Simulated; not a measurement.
# Be5Au, a composed functional: a self-consistent calculation at fixed positions

Program: an electronic-structure code (development build), plane waves with its own PAW datasets. The cell is strained, with displaced atoms. It was generated, and needn't be a real material.

## Input

Lengths are in Å, energies in eV and positions fractional. Keys for the starting density, mixing and convergence are left out.

```yaml
crystal:
  lattice:
    - [0.01633, 3.134553, 3.0252]
    - [3.204604, -0.023938, 3.065468]
    - [3.146617, 3.116835, 0.034048]
  atoms:
    - { symbol: Be, position: [0.619177, 0.64018, 0.616471] }
    - { symbol: Be, position: [0.132271, 0.61052, 0.627013] }
    - { symbol: Be, position: [0.624216, 0.613275, 0.138875] }
    - { symbol: Be, position: [0.621083, 0.135007, 0.625018] }
    - { symbol: Au, position: [0.987745, 0.991043, 0.000464] }
    - { symbol: Be, position: [0.23693, 0.255086, 0.251439] }
kpoints:
  mp_grid: { grid: [5, 5, 5], shift: [0.5, 0.5, 0.0] }
magnetization:
  spin_polarized: false
scf:
  occupations: { method: fermi_dirac, width: 0.0258 }
  lower_state_search: "off"
hamiltonian:
  pseudopotentials: { kind: paw }
  xc: { exchange: rpw86, correlation: lda }
basis:
  ecutwfc: 420
```

## Result

- Free energy: -13810.1882 eV per cell, -2301.6980 eV per atom (its zero depends on the PAW datasets)
- Energy extrapolated to zero smearing: -13810.1849 eV per cell
- Valence electrons: 29
- k-points at the start of the run: 63
- Spin: not polarised

Electrons near each atom are the smooth valence density's integral over a sphere (radii in Å: Be 1.31, Au 1.40). The spheres may overlap, only waves up to 11 Å⁻¹ are summed, and the values aren't ionic charges.

| Atom | Electrons |
|---|---|
| Be 1 | 2.28 |
| Be 2 | 2.26 |
| Be 3 | 2.28 |
| Be 4 | 2.25 |
| Au 5 | 18.06 |
| Be 6 | 1.76 |

Long-wave Fourier components of the smooth valence density, as its integral over the cell times exp(-iG·r), in electrons:

| h k l | d, Å | Re | Im |
|---|---|---|---|
| 0 1 0 | 3.637 | 12.0 | 1.15 |
| 1 1 1 | 3.601 | 11.9 | 1.28 |
| 1 0 0 | 3.574 | 12.0 | 1.43 |
| 0 0 1 | 3.548 | 11.9 | 0.34 |
| 0 1 1 | 3.167 | 11.7 | 0.69 |
| 1 0 1 | 3.138 | 11.7 | 0.86 |
| 1 1 0 | 3.028 | 11.1 | 1.54 |
| 1 -1 0 | 2.244 | 8.65 | 0.22 |
| 1 2 1 | 2.215 | 8.33 | 1.63 |
| 1 1 2 | 2.214 | 8.40 | 1.07 |
| 0 1 -1 | 2.181 | 8.25 | 0.45 |
| 2 1 1 | 2.177 | 8.05 | 1.68 |
| 1 0 -1 | 2.163 | 8.12 | 0.64 |
| 0 2 1 | 1.920 | 6.46 | 0.69 |

This state isn't known to be the ground state.
